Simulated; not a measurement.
# ErB2Os2, LDA +U: a self-consistent calculation at fixed positions

Program: an electronic-structure code (development build), plane waves with its own PAW datasets. The cell is a known structure type with other elements put in, at an estimated volume. It was generated, and needn't be a real material.

## Input

Lengths are in Å, energies in eV and positions fractional. Keys for the starting density, mixing and convergence are left out.

```yaml
crystal:
  lattice:
    - [0.0, 3.79018765, 0.0]
    - [3.79018765, 0.0, 0.0]
    - [1.89509433, 1.89509433, -4.50197358]
  atoms:
    - { symbol: Er, position: [0.0, 0.0, 0.0], spin: 3, spin_axis: [0.17054, -0.25728, -0.95117] }
    - { symbol: B, position: [0.3697, 0.3697, 0.2606] }
    - { symbol: B, position: [0.6303, 0.6303, 0.7394] }
    - { symbol: Os, position: [0.75, 0.25, 0.5], spin: 2, spin_axis: [-0.19848, -0.89141, -0.40742] }
    - { symbol: Os, position: [0.25, 0.75, 0.5], spin: 2, spin_axis: [0.39738, -0.91599, 0.0553] }
kpoints:
  mp_grid: { grid: [5, 5, 4], shift: [0.0, 0.0, 0.5] }
magnetization:
  noncollinear: true
  spin_orbit: false
scf:
  occupations: { method: fermi_dirac }
hamiltonian:
  pseudopotentials: { kind: paw }
  xc: lda
  hubbard:
    projectors: all-electron-ortho-atomic
    sites: [{ species: Er, l: f, u_eff: 5.26 }]
basis:
  ecutwfc: 420
```

## Result

- Free energy: -34399.7161 eV per cell, -6879.9432 eV per atom (its zero depends on the PAW datasets)
- Energy extrapolated to zero smearing: -34399.6646 eV per cell
- Valence electrons: 60
- k-points at the start of the run: 100
- Spin: spinor wavefunctions
- Total spin moment of the cell: about (0.5, -0.8, -2.8) μB

Electrons near each atom are the smooth valence density's integral over a sphere (radii in Å: Er 1.40, B 1.15, Os 1.40). The spheres may overlap, only waves up to 11 Å⁻¹ are summed, and the values aren't ionic charges. The spin moments are the program's own, under a smooth weight round each atom that overlaps its neighbours', so an atom can show some of a neighbour's spin and they needn't add up to the total.

| Atom | Electrons | Spin moment (x, y, z), μB |
|---|---|---|
| Er 1 | 20.08 | 0.49, -0.76, -2.73 |
| B 2 | 3.10 | 0.00, 0.00, 0.00 |
| B 3 | 3.10 | 0.00, 0.00, 0.00 |
| Os 4 | 15.43 | 0.00, 0.00, 0.00 |
| Os 5 | 15.43 | 0.00, 0.00, 0.00 |

Eigenvalues of the Hubbard occupation matrices (spin and orbital together):

- Er 1 4f: 0.01 0.01 0.06 1.00 1.00 1.00 1.00 1.00 1.00 1.00 1.00 1.00 1.00 1.00

Long-wave Fourier components of the smooth valence density, as its integral over the cell times exp(-iG·r), in electrons:

| h k l | d, Å | Re | Im |
|---|---|---|---|
| 0 0 1 | 4.502 | -7.15 | 0.00 |
| 0 1 1 | 3.493 | 13.5 | 0.00 |
| 1 0 1 | 3.493 | 13.5 | 0.00 |
| 0 1 0 | 3.493 | 13.5 | 0.00 |
| 1 0 0 | 3.493 | 13.5 | 0.00 |
| 1 -1 0 | 2.680 | -0.49 | 0.00 |
| 1 1 1 | 2.680 | -0.48 | 0.00 |
| 0 1 2 | 2.353 | 13.2 | 0.00 |
| 1 0 2 | 2.353 | 13.2 | 0.00 |
| 0 1 -1 | 2.353 | 13.2 | 0.00 |
| 1 0 -1 | 2.353 | 13.2 | 0.00 |
| 1 1 2 | 2.303 | 24.5 | 0.00 |
| 1 -1 1 | 2.303 | 24.5 | 0.00 |
| 1 -1 -1 | 2.303 | 24.5 | 0.00 |

This state isn't known to be the ground state. An open f shell has many self-consistent states, and a run often ends in a higher one.
